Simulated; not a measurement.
# NaBr6YTi2, r2SCAN: a self-consistent calculation at fixed positions

Program: an electronic-structure code (development build), plane waves with its own PAW datasets. The cell is disordered. It was generated, and needn't be a real material.

## Input

Lengths are in Å, energies in eV and positions fractional. Keys for the starting density, mixing and convergence are left out.

```yaml
crystal:
  lattice:
    - [7.538503, -0.06417, -0.361527]
    - [0.064348, 5.522928, -0.959346]
    - [-0.156625, -0.917609, 7.269865]
  atoms:
    - { symbol: Na, position: [0.636981, 0.860869, 0.196436] }
    - { symbol: Br, position: [0.8681, 0.292119, 0.144884] }
    - { symbol: Br, position: [0.7161, 0.547328, 0.480719] }
    - { symbol: Br, position: [0.816976, 0.876953, 0.830213] }
    - { symbol: Br, position: [0.393477, 0.918228, 0.520413] }
    - { symbol: Br, position: [0.370714, 0.800293, 0.849944] }
    - { symbol: Br, position: [0.078413, 0.676796, 0.578226] }
    - { symbol: "Y", position: [0.09822, 0.781959, 0.161391] }
    - { symbol: Ti, position: [0.347161, 0.339834, 0.328738] }
    - { symbol: Ti, position: [0.611779, 0.344804, 0.808587] }
kpoints:
  mp_grid: { grid: [3, 4, 3], shift: [0.0, 0.0, 0.5] }
magnetization:
  spin_polarized: false
scf:
  occupations: { method: cold, width: 0.1939 }
  lower_state_search: "off"
hamiltonian:
  pseudopotentials: { kind: paw }
  xc: r2scan
basis:
  ecutwfc: 500
```

## Result

- Free energy: -27113.2357 eV per cell, -2711.3236 eV per atom (its zero depends on the PAW datasets)
- Energy extrapolated to zero smearing: -27113.2235 eV per cell
- Valence electrons: 86
- k-points at the start of the run: 19
- Spin: not polarised

Electrons near each atom are the smooth valence density's integral over a sphere (radii in Å: Na 1.40, Br 1.40, Y 1.40, Ti 1.40). The spheres may overlap, only waves up to 11 Å⁻¹ are summed, and the values aren't ionic charges.

| Atom | Electrons |
|---|---|
| Na 1 | 8.21 |
| Br 2 | 6.12 |
| Br 3 | 6.15 |
| Br 4 | 6.18 |
| Br 5 | 6.13 |
| Br 6 | 6.11 |
| Br 7 | 6.17 |
| Y 8 | 8.62 |
| Ti 9 | 10.35 |
| Ti 10 | 10.30 |

Long-wave Fourier components of the smooth valence density, as its integral over the cell times exp(-iG·r), in electrons:

| h k l | d, Å | Re | Im |
|---|---|---|---|
| 1 0 0 | 7.530 | -10.5 | 3.82 |
| 0 0 1 | 6.991 | -0.76 | -6.81 |
| 0 1 0 | 5.359 | -3.00 | 10.1 |
| 1 0 -1 | 5.305 | 11.1 | 13.1 |
| 0 1 -1 | 5.024 | 8.34 | 1.24 |
| 1 0 1 | 4.959 | -3.36 | 3.60 |
| 1 -1 0 | 4.385 | -3.65 | -10.1 |
| 1 1 0 | 4.348 | 4.07 | 7.40 |
| 1 1 -1 | 4.258 | 5.83 | -10.6 |
| 1 -1 1 | 4.104 | 5.97 | -0.09 |
| 2 0 0 | 3.765 | -4.28 | -3.87 |
| 0 1 1 | 3.755 | 6.42 | -0.34 |
| 0 0 2 | 3.495 | -13.1 | 2.17 |
| 0 1 -2 | 3.423 | -13.6 | 11.2 |

This state isn't known to be the ground state.
